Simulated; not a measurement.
# Ga2O8La2, a composed functional: a self-consistent calculation at fixed positions

Program: an electronic-structure code (development build), plane waves with its own PAW datasets. The cell is a known structure type with other elements put in, at an estimated volume. It was generated, and needn't be a real material.

## Input

Lengths are in Å, energies in eV and positions fractional. Keys for the starting density, mixing and convergence are left out.

```yaml
crystal:
  lattice:
    - [-3.749556, 3.749556, 3.293494]
    - [3.749556, -3.749556, 3.293494]
    - [3.749556, 3.749556, -3.293494]
  atoms:
    - { symbol: Ga, position: [0.625, 0.375, 0.25] }
    - { symbol: Ga, position: [0.375, 0.625, 0.75] }
    - { symbol: O, position: [0.6349, 0.2066, 0.4283] }
    - { symbol: O, position: [0.2066, 0.2783, 0.5717] }
    - { symbol: O, position: [0.2783, 0.2066, 0.0717] }
    - { symbol: O, position: [0.2066, 0.6349, 0.9283] }
    - { symbol: O, position: [0.3651, 0.7934, 0.5717] }
    - { symbol: O, position: [0.7934, 0.3651, 0.0717] }
    - { symbol: O, position: [0.7217, 0.7934, 0.9283] }
    - { symbol: O, position: [0.7934, 0.7217, 0.4283] }
    - { symbol: La, position: [0.875, 0.125, 0.75] }
    - { symbol: La, position: [0.125, 0.875, 0.25] }
kpoints:
  mp_grid: { grid: [4, 4, 4], shift: [0.5, 0.5, 0.5] }
magnetization:
  spin_polarized: false
scf:
  occupations: { method: fermi_dirac }
  lower_state_search: "off"
hamiltonian:
  pseudopotentials: { kind: paw }
  xc: { exchange: { slater: 0.83, rpbe: 0.17 }, correlation: lda }
basis:
  ecutwfc: 420
```

## Result

- Free energy: -24162.4796 eV per cell, -2013.5400 eV per atom (its zero depends on the PAW datasets)
- Energy extrapolated to zero smearing: -24162.1682 eV per cell
- Valence electrons: 96
- k-points at the start of the run: 11
- Spin: not polarised

Electrons near each atom are the smooth valence density's integral over a sphere (radii in Å: Ga 1.40, O 0.95, La 1.40). The spheres may overlap, only waves up to 11 Å⁻¹ are summed, and the values aren't ionic charges.

| Atom | Electrons |
|---|---|
| Ga 1 | 14.49 |
| Ga 2 | 14.49 |
| O 3 | 5.61 |
| O 4 | 5.61 |
| O 5 | 5.61 |
| O 6 | 5.61 |
| O 7 | 5.61 |
| O 8 | 5.61 |
| O 9 | 5.61 |
| O 10 | 5.61 |
| La 11 | 8.15 |
| La 12 | 8.15 |

Long-wave Fourier components of the smooth valence density, as its integral over the cell times exp(-iG·r), in electrons:

| h k l | d, Å | Re | Im |
|---|---|---|---|
| 0 1 0 | 4.949 | -8.60 | 0.00 |
| 0 1 -1 | 4.949 | 8.60 | 0.00 |
| 1 0 0 | 4.949 | -8.60 | 0.00 |
| 1 0 -1 | 4.949 | -8.60 | 0.00 |
| 1 -1 1 | 3.750 | -38.4 | 0.00 |
| 1 -1 -1 | 3.750 | 38.4 | 0.00 |
| 0 1 -2 | 2.989 | 17.5 | 0.00 |
| 1 0 1 | 2.989 | 17.5 | 0.00 |
| 0 1 1 | 2.989 | -17.5 | 0.00 |
| 1 0 -2 | 2.989 | 17.5 | 0.00 |
| 1 -2 0 | 2.989 | 17.5 | 0.00 |
| 1 -2 1 | 2.989 | 17.5 | 0.00 |
| 2 -1 0 | 2.989 | 17.5 | 0.00 |
| 2 -1 -1 | 2.989 | -17.5 | 0.00 |

This state isn't known to be the ground state.
